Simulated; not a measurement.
# Ir4Lu4Si4, a composed functional: a self-consistent calculation at fixed positions

Program: an electronic-structure code (development build), plane waves with its own PAW datasets. The cell is a slab in vacuum. It was generated, and needn't be a real material.

## Input

Lengths are in Å, energies in eV and positions fractional. Keys for the starting density, mixing and convergence are left out.

```yaml
crystal:
  lattice:
    - [4.288707, 0.0, 0.0]
    - [0.143064, 7.465348, 0.0]
    - [0.0, 0.0, 14.049545]
  atoms:
    - { symbol: Ir, position: [0.27199, 0.415883, 0.111262] }
    - { symbol: Ir, position: [0.811136, 0.945802, 0.040839] }
    - { symbol: Ir, position: [0.255854, 0.055039, 0.339584] }
    - { symbol: Ir, position: [0.756557, 0.551169, 0.258835] }
    - { symbol: Lu, position: [0.285896, 0.650916, 0.409748] }
    - { symbol: Lu, position: [0.756631, 0.177482, 0.195334] }
    - { symbol: Lu, position: [0.286517, 0.811068, 0.185417] }
    - { symbol: Lu, position: [0.755506, 0.271999, 0.416322] }
    - { symbol: Si, position: [0.25591, 0.107588, 0.057251] }
    - { symbol: Si, position: [0.740446, 0.566171, 0.08617] }
    - { symbol: Si, position: [0.265365, 0.369928, 0.286257] }
    - { symbol: Si, position: [0.796812, 0.853071, 0.331706] }
kpoints:
  mp_grid: { grid: [4, 3, 1], shift: [0.5, 0.0, 0.0] }
magnetization:
  spin_polarized: false
scf:
  occupations: { method: fermi_dirac }
  lower_state_search: "off"
hamiltonian:
  pseudopotentials: { kind: paw }
  xc: { exchange: { pbe: 0.1, rpbe: 0.9 }, correlation: pbesol }
basis:
  ecutwfc: 420
```

## Result

- Free energy: -109448.9433 eV per cell, -9120.7453 eV per atom (its zero depends on the PAW datasets)
- Energy extrapolated to zero smearing: -109448.8154 eV per cell
- Valence electrons: 184
- k-points at the start of the run: 6
- Spin: not polarised

Electrons near each atom are the smooth valence density's integral over a sphere (radii in Å: Ir 1.40, Lu 1.40, Si 1.40). The spheres may overlap, only waves up to 11 Å⁻¹ are summed, and the values aren't ionic charges.

| Atom | Electrons |
|---|---|
| Ir 1 | 16.11 |
| Ir 2 | 15.92 |
| Ir 3 | 16.08 |
| Ir 4 | 16.16 |
| Lu 5 | 22.88 |
| Lu 6 | 23.05 |
| Lu 7 | 22.94 |
| Lu 8 | 22.87 |
| Si 9 | 3.57 |
| Si 10 | 3.47 |
| Si 11 | 3.80 |
| Si 12 | 3.53 |

Long-wave Fourier components of the smooth valence density, as its integral over the cell times exp(-iG·r), in electrons:

| h k l | d, Å | Re | Im |
|---|---|---|---|
| 0 0 1 | 14.050 | -0.73 | -127 |
| 0 1 0 | 7.465 | 2.61 | -6.99 |
| 0 0 2 | 7.025 | -19.2 | 1.91 |
| 0 1 1 | 6.593 | 12.4 | 4.86 |
| 0 1 -1 | 6.593 | 21.4 | 5.84 |
| 0 1 2 | 5.116 | 1.53 | -10.1 |
| 0 1 -2 | 5.116 | -4.29 | 6.98 |
| 0 0 3 | 4.683 | -10.8 | -35.6 |
| 1 0 0 | 4.288 | -4.20 | 0.04 |
| 1 0 1 | 4.101 | 2.16 | 10.3 |
| 1 0 -1 | 4.101 | 7.30 | 0.37 |
| 0 1 3 | 3.967 | 1.52 | 11.0 |
| 0 1 -3 | 3.967 | 15.4 | -5.96 |
| 1 1 0 | 3.749 | 53.2 | 1.37 |

This state isn't known to be the ground state.
